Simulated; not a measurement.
# Ti5Se8Tl, r2SCAN +U: a self-consistent calculation at fixed positions

Program: an electronic-structure code (development build), plane waves with its own PAW datasets. The cell is a slab in vacuum. It was generated, and needn't be a real material.

## Input

Lengths are in Å, energies in eV and positions fractional. Keys for the starting density, mixing and convergence are left out.

```yaml
crystal:
  lattice:
    - [9.224642, 0.0, 0.0]
    - [-2.343481, 9.418366, 0.0]
    - [0.0, 0.0, 20.10814851]
  atoms:
    - { symbol: Ti, position: [0.470015, 0.293752, 0.46947275] }
    - { symbol: Ti, position: [0.533115, 0.676979, 0.42271421] }
    - { symbol: Ti, position: [0.146882, 0.534917, 0.5772858] }
    - { symbol: Ti, position: [0.838685, 0.369262, 0.47042893] }
    - { symbol: Se, position: [0.981029, 0.239876, 0.56436487] }
    - { symbol: Se, position: [0.962392, 0.625728, 0.50032616] }
    - { symbol: Se, position: [0.325765, 0.822479, 0.43310809] }
    - { symbol: Se, position: [0.665651, 0.114125, 0.45152424] }
    - { symbol: Ti, position: [0.483507, 0.964439, 0.52941217] }
    - { symbol: Se, position: [0.342504, 0.506373, 0.49056159] }
    - { symbol: Se, position: [0.629888, 0.381045, 0.57291958] }
    - { symbol: Se, position: [0.312603, 0.14007, 0.53762888] }
    - { symbol: Se, position: [0.66387, 0.774427, 0.51059948] }
    - { symbol: Tl, position: [0.971713, 0.966095, 0.44352846] }
kpoints:
  mp_grid: { grid: [2, 2, 1], shift: [0.5, 0.0, 0.0] }
magnetization:
  spin_polarized: false
scf:
  occupations: { method: fermi_dirac, width: 0.1393 }
  lower_state_search: "off"
hamiltonian:
  pseudopotentials: { kind: paw }
  xc: r2scan
  hubbard:
    projectors: all-electron-ortho-atomic
    sites: [{ species: Ti, l: d, u_eff: 2.96 }]
efield:
  axis: 3
  dipole_correction: true
basis:
  ecutwfc: 500
```

## Result

- Free energy: -67795.2689 eV per cell, -4842.5192 eV per atom (its zero depends on the PAW datasets)
- Energy extrapolated to zero smearing: -67795.0704 eV per cell
- Valence electrons: 201
- k-points at the start of the run: 2
- Spin: not polarised

Electrons near each atom are the smooth valence density's integral over a sphere (radii in Å: Ti 1.40, Se 1.40, Tl 1.40). The spheres may overlap, only waves up to 11 Å⁻¹ are summed, and the values aren't ionic charges.

| Atom | Electrons |
|---|---|
| Ti 1 | 10.73 |
| Ti 2 | 10.81 |
| Ti 3 | 10.48 |
| Ti 4 | 10.44 |
| Se 5 | 14.85 |
| Se 6 | 15.03 |
| Se 7 | 14.98 |
| Se 8 | 15.10 |
| Ti 9 | 10.61 |
| Se 10 | 15.10 |
| Se 11 | 14.87 |
| Se 12 | 15.13 |
| Se 13 | 15.15 |
| Tl 14 | 11.09 |

Eigenvalues of the Hubbard occupation matrices (for one spin):

- Ti 1 3d: 0.10 0.13 0.21 0.36 0.50
- Ti 2 3d: 0.07 0.16 0.22 0.36 0.49
- Ti 3 3d: 0.04 0.05 0.11 0.16 0.91
- Ti 4 3d: 0.06 0.10 0.14 0.39 0.54
- Ti 9 3d: 0.06 0.08 0.18 0.28 0.68

Long-wave Fourier components of the smooth valence density, as the integral over the cell of the density times exp(-iG·r), in electrons:

| h k l | d, Å | Re | Im |
|---|---|---|---|
| 0 0 1 | 20.108 | -189 | -0.72 |
| 0 0 2 | 10.054 | 156 | 1.69 |
| 0 1 0 | 9.418 | -9.76 | -8.89 |
| 1 0 0 | 8.952 | -25.6 | 4.19 |
| 0 1 1 | 8.529 | 24.4 | -2.18 |
| 0 1 -1 | 8.529 | -6.47 | 18.4 |
| 1 0 1 | 8.178 | 25.9 | 3.95 |
| 1 0 -1 | 8.178 | 22.8 | -12.5 |
| 1 -1 0 | 7.449 | -18.0 | 5.75 |
| 1 -1 1 | 6.985 | 19.9 | -3.96 |
| 1 -1 -1 | 6.985 | 12.6 | -5.38 |
| 0 1 2 | 6.873 | -33.6 | 11.5 |
| 0 1 -2 | 6.873 | 19.6 | -23.3 |
| 0 0 3 | 6.703 | -111 | -3.02 |

This state isn't known to be the ground state.
